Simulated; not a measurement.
# Co2VGa, PBE: a self-consistent calculation at fixed positions

Program: an electronic-structure code (development build), plane waves with its own PAW datasets. The cell is a known structure type with other elements put in, at an estimated volume, with no exact symmetry. It was generated, and needn't be a real material.

## Input

Lengths are in Å, energies in eV and positions fractional. Keys for the starting density, mixing and convergence are left out.

```yaml
crystal:
  lattice:
    - [-0.034833, 2.950329, 3.005853]
    - [2.920628, -0.015216, 2.986236]
    - [2.942808, 2.952892, -0.037397]
  atoms:
    - { symbol: Co, position: [0.208503, 0.27615, 0.224595], spin: 2.23, spin_axis: [0.0, 0.0, 1.0] }
    - { symbol: Co, position: [0.787653, 0.759034, 0.738197], spin: 2.23, spin_axis: [0.86603, 0.0, 0.5] }
    - { symbol: V, position: [0.487471, 0.477779, 0.513779] }
    - { symbol: Ga, position: [0.05016, 0.002452, 0.970393] }
kpoints:
  mp_grid: { grid: [5, 5, 5], shift: [0.5, 0.5, 0.5] }
magnetization:
  noncollinear: true
  spin_orbit: false
scf:
  occupations: { method: fermi_dirac, width: 0.0352 }
hamiltonian:
  pseudopotentials: { kind: paw }
  xc: pbe
basis:
  ecutwfc: 420
```

## Result

The moments were held by a constraint that the input above leaves out: spin_locking {"lock_directions": true}.

- Free energy: -16948.2957 eV per cell, -4237.0739 eV per atom (its zero depends on the PAW datasets)
- Energy extrapolated to zero smearing: -16948.2894 eV per cell
- Valence electrons: 60
- k-points at the start of the run: 63
- Spin: spinor wavefunctions
- Total spin moment of the cell: about (0.9, 0.0, 1.6) μB

Electrons near each atom are the smooth valence density's integral over a sphere (radii in Å: Co 1.39, V 1.40, Ga 1.40). The spheres may overlap, only waves up to 11 Å⁻¹ are summed, and the values aren't ionic charges. The spin moments are the program's own, under a smooth weight round each atom that overlaps its neighbours', so an atom can show some of a neighbour's spin and they needn't add up to the total.

| Atom | Electrons | Spin moment (x, y, z), μB |
|---|---|---|
| Co 1 | 16.86 | 0.01, 0.00, 0.91 |
| Co 2 | 16.89 | 0.78, 0.00, 0.46 |
| V 3 | 12.29 | 0.08, 0.00, 0.17 |
| Ga 4 | 12.47 | 0.00, 0.00, 0.00 |

Long-wave Fourier components of the smooth valence density, as the integral over the cell of the density times exp(-iG·r), in electrons:

| h k l | d, Å | Re | Im |
|---|---|---|---|
| 0 0 1 | 3.458 | 1.66 | 2.75 |
| 1 0 0 | 3.454 | 6.85 | -3.68 |
| 0 1 0 | 3.424 | -0.70 | -1.27 |
| 1 1 1 | 3.401 | -5.71 | -2.71 |
| 1 1 0 | 3.014 | -7.94 | 1.32 |
| 1 0 1 | 2.959 | -6.61 | -4.34 |
| 0 1 1 | 2.949 | -7.94 | 1.81 |
| 1 0 -1 | 2.128 | 31.8 | -4.55 |
| 0 1 -1 | 2.118 | 32.3 | -4.59 |
| 2 1 1 | 2.105 | 29.8 | -1.40 |
| 1 -1 0 | 2.093 | 31.5 | -0.16 |
| 1 2 1 | 2.088 | 32.1 | -1.33 |
| 1 1 2 | 2.084 | 31.8 | 3.13 |
| 1 1 -1 | 1.823 | 3.42 | -5.28 |
